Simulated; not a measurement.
# C15, r2SCAN: a self-consistent calculation at fixed positions

Program: an electronic-structure code (development build), plane waves with its own PAW datasets. The cell is a crystal's, with a point defect. It was generated, and needn't be a real material.

## Input

Lengths are in Å, energies in eV and positions fractional. Keys for the starting density, mixing and convergence are left out.

```yaml
crystal:
  lattice:
    - [0.0, 3.59612215, 3.59612215]
    - [3.59612215, 0.0, 3.59612215]
    - [3.59612215, 3.59612215, 0.0]
  atoms:
    - { symbol: C, position: [0.0, 0.0, 0.0] }
    - { symbol: C, position: [0.0, 0.0, 0.5] }
    - { symbol: C, position: [0.0, 0.5, 0.0] }
    - { symbol: C, position: [0.029519771, 0.490160076, 0.490160076], spin: 0.25 }
    - { symbol: C, position: [0.5, 0.0, 0.0] }
    - { symbol: C, position: [0.490160076, 0.029519771, 0.490160076], spin: 0.25 }
    - { symbol: C, position: [0.490160076, 0.490160076, 0.029519771], spin: 0.25 }
    - { symbol: C, position: [0.490160076, 0.490160076, 0.490160076], spin: 0.25 }
    - { symbol: C, position: [0.125, 0.125, 0.125] }
    - { symbol: C, position: [0.125, 0.125, 0.625] }
    - { symbol: C, position: [0.125, 0.625, 0.125] }
    - { symbol: C, position: [0.125, 0.625, 0.625] }
    - { symbol: C, position: [0.625, 0.125, 0.125] }
    - { symbol: C, position: [0.625, 0.125, 0.625] }
    - { symbol: C, position: [0.625, 0.625, 0.125] }
kpoints:
  mp_grid: { grid: [4, 4, 4], shift: [0.0, 0.0, 0.0] }
magnetization:
  spin_polarized: true
scf:
  occupations: { method: gaussian, width: 0.0361 }
hamiltonian:
  pseudopotentials: { kind: paw }
  xc: r2scan
basis:
  ecutwfc: 500
total_charge: 3
```

## Result

- Free energy: -3801.4364 eV per cell, -253.4291 eV per atom (its zero depends on the PAW datasets)
- Energy extrapolated to zero smearing: -3801.4343 eV per cell
- Valence electrons: 57
- k-points at the start of the run: 8
- Spin: collinear
- Total spin moment of the cell: about -0.2 μB

Electrons near each atom are the smooth valence density's integral over a sphere (radii in Å: C 1.06). The spheres may overlap, only waves up to 11 Å⁻¹ are summed, and the values aren't ionic charges. The spin moments are the program's own, from other spheres that don't overlap.

| Atom | Electrons | Spin moment, μB |
|---|---|---|
| C 1 | 4.44 | -0.01 |
| C 2 | 4.44 | -0.01 |
| C 3 | 4.44 | -0.01 |
| C 4 | 4.13 | 0.00 |
| C 5 | 4.44 | -0.01 |
| C 6 | 4.13 | 0.00 |
| C 7 | 4.13 | 0.00 |
| C 8 | 4.13 | 0.00 |
| C 9 | 4.45 | -0.02 |
| C 10 | 4.55 | -0.01 |
| C 11 | 4.55 | -0.01 |
| C 12 | 4.55 | -0.01 |
| C 13 | 4.55 | -0.01 |
| C 14 | 4.55 | -0.01 |
| C 15 | 4.55 | -0.01 |

Long-wave Fourier components of the smooth valence density, as its integral over the cell times exp(-iG·r), in electrons:

| h k l | d, Å | Re | Im |
|---|---|---|---|
| 1 1 1 | 4.152 | -2.25 | -3.17 |
| 0 1 0 | 4.152 | 2.25 | -3.17 |
| 1 0 0 | 4.152 | 2.25 | -3.17 |
| 0 0 1 | 4.152 | 2.25 | -3.17 |
| 0 1 1 | 3.596 | 0.00 | 3.97 |
| 1 0 1 | 3.596 | 0.00 | 3.97 |
| 1 1 0 | 3.596 | 0.00 | 3.97 |
| 1 1 2 | 2.543 | 1.92 | 0.00 |
| 1 2 1 | 2.543 | 1.92 | 0.00 |
| 1 -1 0 | 2.543 | -1.92 | 0.00 |
| 2 1 1 | 2.543 | 1.92 | 0.00 |
| 0 1 -1 | 2.543 | -1.92 | 0.00 |
| 1 0 -1 | 2.543 | -1.92 | 0.00 |
| 0 1 2 | 2.168 | -0.82 | -1.21 |

This state isn't known to be the ground state.
